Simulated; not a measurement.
# Cu6C2, PBEsol: a self-consistent calculation at fixed positions

Program: an electronic-structure code (development build), plane waves with its own PAW datasets. The cell is a known structure type with other elements put in, at an estimated volume. It was generated, and needn't be a real material.

## Input

Lengths are in Å, energies in eV and positions fractional. Keys for the starting density, mixing and convergence are left out.

```yaml
crystal:
  lattice:
    - [3.838534, 0.0, 0.0]
    - [-1.919267, 3.324272, 0.0]
    - [0.0, 0.0, 6.740887]
  atoms:
    - { symbol: Cu, position: [0.0, 0.0, 0.2] }
    - { symbol: Cu, position: [0.0, 0.0, 0.8] }
    - { symbol: C, position: [0.3333, 0.6667, 0.29] }
    - { symbol: C, position: [0.6667, 0.3333, 0.71] }
    - { symbol: Cu, position: [0.3333, 0.6667, 0.58] }
    - { symbol: Cu, position: [0.6667, 0.3333, 0.42] }
    - { symbol: Cu, position: [0.3333, 0.6667, 0.96] }
    - { symbol: Cu, position: [0.6667, 0.3333, 0.04] }
kpoints:
  mp_grid: { grid: [5, 5, 3], shift: [0.0, 0.0, 0.5] }
magnetization:
  spin_polarized: false
scf:
  occupations: { method: fermi_dirac }
  lower_state_search: "off"
hamiltonian:
  pseudopotentials: { kind: paw }
  xc: pbesol
basis:
  ecutwfc: 420
```

## Result

- Free energy: -40019.2451 eV per cell, -5002.4056 eV per atom (its zero depends on the PAW datasets)
- Energy extrapolated to zero smearing: -40019.1969 eV per cell
- Valence electrons: 122
- k-points at the start of the run: 24
- Spin: not polarised

Electrons near each atom are the smooth valence density's integral over a sphere (radii in Å: Cu 1.40, C 1.06). The spheres may overlap, only waves up to 11 Å⁻¹ are summed, and the values aren't ionic charges.

| Atom | Electrons |
|---|---|
| Cu 1 | 18.80 |
| Cu 2 | 18.80 |
| C 3 | 3.50 |
| C 4 | 3.50 |
| Cu 5 | 18.95 |
| Cu 6 | 18.95 |
| Cu 7 | 19.04 |
| Cu 8 | 19.04 |

Long-wave Fourier components of the smooth valence density, as its integral over the cell times exp(-iG·r), in electrons:

| h k l | d, Å | Re | Im |
|---|---|---|---|
| 0 0 1 | 6.741 | 12.6 | 0.00 |
| 0 0 2 | 3.370 | 14.0 | 0.00 |
| 1 0 0 | 3.324 | -2.49 | 0.00 |
| 0 1 0 | 3.324 | -2.49 | 0.00 |
| 1 -1 0 | 3.324 | -2.52 | 0.00 |
| 0 1 1 | 2.981 | -6.35 | 0.00 |
| 0 1 -1 | 2.981 | 22.7 | 0.00 |
| 1 0 1 | 2.981 | 22.7 | 0.00 |
| 1 0 -1 | 2.981 | -6.35 | 0.00 |
| 1 -1 1 | 2.981 | -6.34 | 0.00 |
| 1 -1 -1 | 2.981 | 22.7 | 0.00 |
| 0 1 2 | 2.367 | -30.7 | 0.00 |
| 0 1 -2 | 2.367 | -44.0 | 0.00 |
| 1 0 2 | 2.367 | -44.0 | 0.00 |

This state isn't known to be the ground state.
